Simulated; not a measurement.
# ReAg2Cl6, RPBE: a self-consistent calculation at fixed positions

Program: an electronic-structure code (development build), plane waves with its own PAW datasets. The cell is a slab in vacuum. It was generated, and needn't be a real material.

## Input

Lengths are in Å, energies in eV and positions fractional. Keys for the starting density, mixing and convergence are left out.

```yaml
crystal:
  lattice:
    - [6.693304, 0.0, 0.0]
    - [3.302112, 5.771837, 0.0]
    - [0.0, 0.0, 16.361692]
  atoms:
    - { symbol: Re, position: [0.299565, 0.366036, 0.166766] }
    - { symbol: Ag, position: [0.951016, 0.063587, 0.242272] }
    - { symbol: Ag, position: [0.668083, 0.63114, 0.070929] }
    - { symbol: Cl, position: [0.136877, 0.156759, 0.11371] }
    - { symbol: Cl, position: [0.572702, 0.056973, 0.232184] }
    - { symbol: Cl, position: [0.582718, 0.200734, 0.046225] }
    - { symbol: Cl, position: [0.5199, 0.557491, 0.202042] }
    - { symbol: Cl, position: [0.047487, 0.66892, 0.082786] }
    - { symbol: Cl, position: [0.047614, 0.493838, 0.275418] }
kpoints:
  mp_grid: { grid: [3, 3, 1], shift: [0.5, 0.0, 0.0] }
magnetization:
  spin_polarized: false
scf:
  occupations: { method: fermi_dirac }
  lower_state_search: "off"
hamiltonian:
  pseudopotentials: { kind: paw }
  xc: rpbe
basis:
  ecutwfc: 420
```

## Result

- Free energy: -32581.1406 eV per cell, -3620.1267 eV per atom (its zero depends on the PAW datasets)
- Energy extrapolated to zero smearing: -32580.9916 eV per cell
- Valence electrons: 95
- k-points at the start of the run: 5
- Spin: not polarised

Electrons near each atom are the smooth valence density's integral over a sphere (radii in Å: Re 1.40, Ag 1.40, Cl 1.28). The spheres may overlap, only waves up to 11 Å⁻¹ are summed, and the values aren't ionic charges.

| Atom | Electrons |
|---|---|
| Re 1 | 13.68 |
| Ag 2 | 17.79 |
| Ag 3 | 17.79 |
| Cl 4 | 6.27 |
| Cl 5 | 6.34 |
| Cl 6 | 6.17 |
| Cl 7 | 6.24 |
| Cl 8 | 6.26 |
| Cl 9 | 6.24 |

Long-wave Fourier components of the smooth valence density, as its integral over the cell times exp(-iG·r), in electrons:

| h k l | d, Å | Re | Im |
|---|---|---|---|
| 0 0 1 | 16.362 | 44.5 | -69.3 |
| 0 0 2 | 8.181 | -21.4 | -45.7 |
| 1 0 0 | 5.810 | 2.70 | 6.20 |
| 0 1 0 | 5.772 | -7.90 | -9.12 |
| 1 1 0 | 5.771 | -0.73 | 2.12 |
| 1 0 1 | 5.475 | -8.84 | -1.34 |
| 1 0 -1 | 5.475 | -8.65 | 13.8 |
| 0 0 3 | 5.454 | -13.8 | -0.63 |
| 0 1 1 | 5.443 | -23.2 | 2.84 |
| 0 1 -1 | 5.443 | -0.30 | 0.98 |
| 1 1 1 | 5.442 | -1.33 | -6.64 |
| 1 1 -1 | 5.442 | -10.4 | -0.29 |
| 1 0 2 | 4.737 | -15.4 | 16.7 |
| 1 0 -2 | 4.737 | -14.2 | 0.85 |

This state isn't known to be the ground state.
